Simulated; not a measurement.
# Ag4Sb4, r2SCAN: a self-consistent calculation at fixed positions

Program: an electronic-structure code (development build), plane waves with its own PAW datasets. The cell is a known structure type with other elements put in, at an estimated volume. It was generated, and needn't be a real material.

## Input

Lengths are in Å, energies in eV and positions fractional. Keys for the starting density, mixing and convergence are left out.

```yaml
crystal:
  lattice:
    - [5.37164, 0.0, 0.0]
    - [0.0, 4.379714, 0.0]
    - [0.0, 0.0, 8.143454]
  atoms:
    - { symbol: Ag, position: [0.25, 0.5, 0.18132] }
    - { symbol: Ag, position: [0.75, 0.5, 0.81868] }
    - { symbol: Sb, position: [0.25, 0.0, 0.41838] }
    - { symbol: Sb, position: [0.75, 0.0, 0.58162] }
    - { symbol: Ag, position: [0.25, 0.0, 0.75927] }
    - { symbol: Ag, position: [0.75, 0.0, 0.24073] }
    - { symbol: Sb, position: [0.0, 0.5, 0.5] }
    - { symbol: Sb, position: [0.5, 0.5, 0.5] }
kpoints:
  mp_grid: { grid: [4, 4, 3], shift: [0.0, 0.0, 0.0] }
magnetization:
  spin_polarized: false
scf:
  occupations: { method: fermi_dirac }
  lower_state_search: "off"
hamiltonian:
  pseudopotentials: { kind: paw }
  xc: r2scan
basis:
  ecutwfc: 500
```

## Result

- Free energy: -56399.5730 eV per cell, -7049.9466 eV per atom (its zero depends on the PAW datasets)
- Energy extrapolated to zero smearing: -56399.5153 eV per cell
- Valence electrons: 136
- k-points at the start of the run: 18
- Spin: not polarised

Electrons near each atom are the smooth valence density's integral over a sphere (radii in Å: Ag 1.40, Sb 1.40). The spheres may overlap, only waves up to 11 Å⁻¹ are summed, and the values aren't ionic charges.

| Atom | Electrons |
|---|---|
| Ag 1 | 17.95 |
| Ag 2 | 17.95 |
| Sb 3 | 13.58 |
| Sb 4 | 13.58 |
| Ag 5 | 17.96 |
| Ag 6 | 17.96 |
| Sb 7 | 13.69 |
| Sb 8 | 13.69 |

Long-wave Fourier components of the smooth valence density, as its integral over the cell times exp(-iG·r), in electrons:

| h k l | d, Å | Re | Im |
|---|---|---|---|
| 0 0 1 | 8.143 | -34.3 | 0.00 |
| 1 0 1 | 4.484 | -8.42 | 0.00 |
| 1 0 -1 | 4.484 | 8.42 | 0.00 |
| 0 0 2 | 4.072 | -16.1 | 0.00 |
| 0 1 1 | 3.857 | -7.80 | 0.00 |
| 0 1 -1 | 3.857 | -7.80 | 0.00 |
| 1 0 2 | 3.245 | -1.05 | 0.00 |
| 1 0 -2 | 3.245 | 1.05 | 0.00 |
| 1 1 1 | 3.133 | 40.7 | 0.00 |
| 1 1 -1 | 3.133 | -40.7 | 0.00 |
| 1 -1 1 | 3.133 | 40.7 | 0.00 |
| 1 -1 -1 | 3.133 | -40.7 | 0.00 |
| 0 1 2 | 2.982 | -17.1 | 0.00 |
| 0 1 -2 | 2.982 | -17.1 | 0.00 |

This state isn't known to be the ground state.
